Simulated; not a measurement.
# Ti2N2Br2, PBEsol: a self-consistent calculation at fixed positions

Program: an electronic-structure code (development build), plane waves with its own PAW datasets. The cell is a slab in vacuum. It was generated, and needn't be a real material.

## Input

Lengths are in Å, energies in eV and positions fractional. Keys for the starting density, mixing and convergence are left out.

```yaml
crystal:
  lattice:
    - [3.955206, 0.0, 0.0]
    - [0.058008, 3.396945, 0.0]
    - [0.0, 0.0, 21.31312136]
  atoms:
    - { symbol: Ti, position: [0.935274, 0.521751, 0.53138255] }
    - { symbol: Ti, position: [0.450243, 0.037144, 0.46038256] }
    - { symbol: "N", position: [0.953971, 0.105526, 0.47496225] }
    - { symbol: "N", position: [0.47535, 0.509576, 0.52943593] }
    - { symbol: Br, position: [0.965951, 0.999313, 0.63007152] }
    - { symbol: Br, position: [0.484825, 0.506362, 0.36992849] }
kpoints:
  mp_grid: { grid: [5, 5, 1], shift: [0.5, 0.0, 0.0] }
magnetization:
  spin_polarized: false
scf:
  occupations: { method: fermi_dirac }
hamiltonian:
  pseudopotentials: { kind: paw }
  xc: pbesol
basis:
  ecutwfc: 420
```

## Result

- Free energy: -11185.1322 eV per cell, -1864.1887 eV per atom (its zero depends on the PAW datasets)
- Energy extrapolated to zero smearing: -11185.1261 eV per cell
- Valence electrons: 48
- k-points at the start of the run: 13
- Spin: not polarised

Electrons near each atom are the smooth valence density's integral over a sphere (radii in Å: Ti 1.40, N 1.02, Br 1.40). The spheres may overlap, only waves up to 11 Å⁻¹ are summed, and the values aren't ionic charges.

| Atom | Electrons |
|---|---|
| Ti 1 | 11.75 |
| Ti 2 | 11.23 |
| N 3 | 4.96 |
| N 4 | 4.86 |
| Br 5 | 6.02 |
| Br 6 | 6.10 |

Long-wave Fourier components of the smooth valence density, as the integral over the cell of the density times exp(-iG·r), in electrons:

| h k l | d, Å | Re | Im |
|---|---|---|---|
| 0 0 1 | 21.313 | -42.3 | -0.42 |
| 0 0 2 | 10.657 | 28.8 | 0.76 |
| 0 0 3 | 7.104 | -15.6 | -0.92 |
| 0 0 4 | 5.328 | 8.69 | 0.88 |
| 0 0 5 | 4.263 | -7.95 | -0.65 |
| 1 0 0 | 3.955 | -0.47 | 1.81 |
| 1 0 1 | 3.888 | -1.60 | 6.34 |
| 1 0 -1 | 3.888 | 2.24 | -9.65 |
| 1 0 2 | 3.708 | 3.18 | -10.4 |
| 1 0 -2 | 3.708 | -3.01 | 13.0 |
| 0 0 6 | 3.552 | 9.02 | 0.27 |
| 1 0 3 | 3.455 | -3.94 | 9.02 |
| 1 0 -3 | 3.455 | 2.67 | -11.0 |
| 0 1 0 | 3.397 | -0.95 | -2.73 |

This state isn't known to be the ground state.
